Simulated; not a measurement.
# Rb4S12, PBE: a self-consistent calculation at fixed positions

Program: an electronic-structure code (development build), plane waves with its own PAW datasets. The cell is a known structure type with other elements put in, then strained and with its atoms displaced. It was generated, and needn't be a real material.

## Input

Lengths are in Å, energies in eV and positions fractional. Keys for the starting density, mixing and convergence are left out.

```yaml
crystal:
  lattice:
    - [6.23483, -0.018188, 0.0525]
    - [-1.530205, 5.864204, -0.029514]
    - [-2.33951, -3.425378, 10.915702]
  atoms:
    - { symbol: Rb, position: [0.928312, 0.703516, 0.883593] }
    - { symbol: S, position: [0.159795, 0.942284, 0.197115] }
    - { symbol: S, position: [0.355433, 0.408241, 0.979874] }
    - { symbol: S, position: [0.107066, 0.591265, 0.242301] }
    - { symbol: S, position: [0.34059, 0.183849, 0.411383] }
    - { symbol: S, position: [0.2191, 0.395738, 0.649208] }
    - { symbol: S, position: [0.956328, 0.3193, 0.002152] }
    - { symbol: S, position: [0.973164, 0.183445, 0.430535] }
    - { symbol: Rb, position: [0.550071, 0.014753, 0.724353] }
    - { symbol: S, position: [0.49195, 0.546788, 0.190685] }
    - { symbol: Rb, position: [0.650021, 0.013973, 0.153706] }
    - { symbol: S, position: [0.113811, 0.088149, 0.733338] }
    - { symbol: S, position: [0.411837, 0.666229, 0.898561] }
    - { symbol: S, position: [0.510976, 0.452032, 0.645419] }
    - { symbol: Rb, position: [0.829962, 0.72466, 0.481568] }
    - { symbol: S, position: [0.391991, 0.864908, 0.443781] }
kpoints:
  mp_grid: { grid: [3, 3, 2], shift: [0.0, 0.5, 0.5] }
magnetization:
  spin_polarized: false
scf:
  occupations: { method: fermi_dirac }
  lower_state_search: "off"
hamiltonian:
  pseudopotentials: { kind: paw }
  xc: pbe
basis:
  ecutwfc: 420
```

## Result

- Free energy: -23894.6418 eV per cell, -1493.4151 eV per atom (its zero depends on the PAW datasets)
- Energy extrapolated to zero smearing: -23894.5287 eV per cell
- Valence electrons: 108
- k-points at the start of the run: 9
- Spin: not polarised

Electrons near each atom are the smooth valence density's integral over a sphere (radii in Å: Rb 1.40, S 1.32). The spheres may overlap, only waves up to 11 Å⁻¹ are summed, and the values aren't ionic charges.

| Atom | Electrons |
|---|---|
| Rb 1 | 7.51 |
| S 2 | 5.19 |
| S 3 | 5.34 |
| S 4 | 5.03 |
| S 5 | 5.26 |
| S 6 | 5.79 |
| S 7 | 5.11 |
| S 8 | 5.18 |
| Rb 9 | 7.53 |
| S 10 | 5.15 |
| Rb 11 | 7.53 |
| S 12 | 5.25 |
| S 13 | 5.49 |
| S 14 | 5.84 |
| Rb 15 | 7.51 |
| S 16 | 5.30 |

Long-wave Fourier components of the smooth valence density, as its integral over the cell times exp(-iG·r), in electrons:

| h k l | d, Å | Re | Im |
|---|---|---|---|
| 0 0 1 | 10.925 | -1.21 | 0.97 |
| 1 0 -1 | 5.816 | 1.02 | 4.10 |
| 1 0 0 | 5.807 | -3.62 | -8.72 |
| 0 1 -1 | 5.724 | -10.5 | 5.91 |
| 0 1 0 | 5.586 | 1.34 | 3.22 |
| 0 0 2 | 5.463 | -1.27 | -0.39 |
| 1 -1 0 | 4.865 | 6.85 | 5.79 |
| 0 1 -2 | 4.675 | -0.39 | 0.81 |
| 1 0 -2 | 4.651 | 4.26 | -4.56 |
| 1 0 1 | 4.637 | 1.26 | -0.99 |
| 1 -1 1 | 4.509 | -5.40 | 12.1 |
| 0 1 1 | 4.457 | -4.20 | -0.72 |
| 1 -1 -1 | 4.383 | -6.10 | 0.09 |
| 1 1 -1 | 3.748 | 7.40 | 9.36 |

This state isn't known to be the ground state.
